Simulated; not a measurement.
# Tl4F4Br, r2SCAN: a self-consistent calculation at fixed positions

Program: an electronic-structure code (development build), plane waves with its own PAW datasets. The cell is a crystal's, with a point defect. It was generated, and needn't be a real material.

## Input

Lengths are in Å, energies in eV and positions fractional. Keys for the starting density, mixing and convergence are left out.

```yaml
crystal:
  lattice:
    - [1.993465, 1.98285, 3.120134]
    - [6.068891, -2.098244, -3.103546]
    - [1.922319, 6.233338, -3.251884]
  atoms:
    - { symbol: Tl, position: [0.998989, 0.030663, 0.036825] }
    - { symbol: Tl, position: [0.530785, 0.471176, 0.013829] }
    - { symbol: Tl, position: [0.706544, 0.243405, 0.513871] }
    - { symbol: Tl, position: [0.218413, 0.757188, 0.520908] }
    - { symbol: F, position: [0.343125, 0.159897, 0.269077] }
    - { symbol: F, position: [0.849735, 0.622817, 0.235533] }
    - { symbol: F, position: [0.07506, 0.361353, 0.723528] }
    - { symbol: F, position: [0.57982, 0.874666, 0.754396] }
    - { symbol: Br, position: [0.588812, 0.226767, 0.884093] }
kpoints:
  mp_grid: { grid: [5, 3, 3], shift: [0.5, 0.0, 0.0] }
magnetization:
  spin_polarized: false
scf:
  occupations: { method: fermi_dirac, width: 0.0497 }
  lower_state_search: "off"
hamiltonian:
  pseudopotentials: { kind: paw }
  xc: r2scan
basis:
  ecutwfc: 500
```

## Result

- Free energy: -51862.2594 eV per cell, -5762.4733 eV per atom (its zero depends on the PAW datasets)
- Energy extrapolated to zero smearing: -51862.2377 eV per cell
- Valence electrons: 87
- k-points at the start of the run: 23
- Spin: not polarised

Electrons near each atom are the smooth valence density's integral over a sphere (radii in Å: Tl 1.40, F 0.96, Br 1.40). The spheres may overlap, only waves up to 11 Å⁻¹ are summed, and the values aren't ionic charges.

| Atom | Electrons |
|---|---|
| Tl 1 | 11.26 |
| Tl 2 | 11.47 |
| Tl 3 | 11.19 |
| Tl 4 | 11.07 |
| F 5 | 6.67 |
| F 6 | 6.61 |
| F 7 | 6.71 |
| F 8 | 6.64 |
| Br 9 | 6.75 |

Long-wave Fourier components of the smooth valence density, as its integral over the cell times exp(-iG·r), in electrons:

| h k l | d, Å | Re | Im |
|---|---|---|---|
| 0 0 1 | 7.025 | 3.07 | 2.72 |
| 0 1 0 | 7.000 | 1.07 | -11.3 |
| 0 1 1 | 5.484 | 1.27 | -4.60 |
| 0 1 -1 | 4.560 | -1.95 | -5.63 |
| 1 0 0 | 4.099 | -3.88 | 3.91 |
| 1 0 1 | 3.918 | -3.59 | 1.18 |
| 1 -1 0 | 3.692 | -2.51 | -8.04 |
| 0 0 2 | 3.513 | 7.84 | -6.04 |
| 0 2 0 | 3.500 | -8.05 | -0.71 |
| 1 1 1 | 3.436 | 2.31 | -1.71 |
| 1 -1 1 | 3.402 | 7.87 | -12.0 |
| 1 1 0 | 3.400 | 9.15 | 0.52 |
| 0 1 2 | 3.398 | 4.11 | -1.24 |
| 0 2 1 | 3.389 | 4.95 | -6.54 |

This state isn't known to be the ground state.
